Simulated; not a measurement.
# Ge2Co2Nd, PBE +U: a self-consistent calculation at fixed positions

Program: an electronic-structure code (development build), plane waves with its own PAW datasets. The cell is a known structure type with other elements put in, at an estimated volume. It was generated, and needn't be a real material.

## Input

Lengths are in Å, energies in eV and positions fractional. Keys for the starting density, mixing and convergence are left out.

```yaml
crystal:
  lattice:
    - [2.09260878, 3.62450121, 0.0]
    - [-2.09260878, 3.62450121, 0.0]
    - [0.0, 0.0, 6.69791582]
  atoms:
    - { symbol: Ge, position: [0.3333, 0.3334, 0.26545] }
    - { symbol: Ge, position: [0.6667, 0.6666, 0.73455] }
    - { symbol: Co, position: [0.3333, 0.3334, 0.6423] }
    - { symbol: Co, position: [0.6667, 0.6666, 0.3577] }
    - { symbol: Nd, position: [0.0, 0.0, 0.0] }
kpoints:
  mp_grid: { grid: [5, 5, 3], shift: [0.0, 0.0, 0.5] }
magnetization:
  spin_polarized: true
scf:
  occupations: { method: fermi_dirac }
hamiltonian:
  pseudopotentials: { kind: paw }
  xc: pbe
  hubbard:
    projectors: all-electron-ortho-atomic
    sites:
      - { species: Co, l: d, u_eff: 3.27 }
      - { species: Nd, l: f, u_eff: 6.75 }
basis:
  ecutwfc: 420
```

## Result

- Free energy: -26169.8478 eV per cell, -5233.9696 eV per atom (its zero depends on the PAW datasets)
- Energy extrapolated to zero smearing: -26169.7965 eV per cell
- Valence electrons: 76
- k-points at the start of the run: 24
- Spin: collinear
- Total spin moment of the cell: about 6.1 μB

Electrons near each atom are the smooth valence density's integral over a sphere (radii in Å: Ge 1.40, Co 1.39, Nd 1.40). The spheres may overlap, only waves up to 11 Å⁻¹ are summed, and the values aren't ionic charges. The spin moments are the program's own, from other spheres that don't overlap.

| Atom | Electrons | Spin moment, μB |
|---|---|---|
| Ge 1 | 13.21 | -0.12 |
| Ge 2 | 13.21 | -0.12 |
| Co 3 | 16.49 | 1.74 |
| Co 4 | 16.49 | 1.74 |
| Nd 5 | 11.44 | 2.95 |

Long-wave Fourier components of the smooth valence density, as its integral over the cell times exp(-iG·r), in electrons:

| h k l | d, Å | Re | Im |
|---|---|---|---|
| 0 0 1 | 6.698 | -10.7 | 0.00 |
| 0 1 0 | 3.624 | -16.4 | 0.00 |
| 1 0 0 | 3.624 | -16.4 | 0.00 |
| 1 1 0 | 3.624 | -16.4 | 0.00 |
| 0 0 2 | 3.349 | -18.6 | 0.00 |
| 0 1 1 | 3.188 | 16.2 | 0.00 |
| 0 1 -1 | 3.188 | 15.7 | 0.00 |
| 1 0 1 | 3.188 | 16.2 | 0.00 |
| 1 0 -1 | 3.188 | 15.7 | 0.00 |
| 1 1 1 | 3.188 | 15.7 | 0.00 |
| 1 1 -1 | 3.188 | 16.2 | 0.00 |
| 0 1 2 | 2.460 | -0.39 | 0.00 |
| 0 1 -2 | 2.460 | 31.7 | 0.00 |
| 1 0 2 | 2.460 | -0.40 | 0.00 |

A later search on this cell and these settings reached a lower state, so the state above isn't the ground state. An open f shell has many self-consistent states, and a run often ends in a higher one.
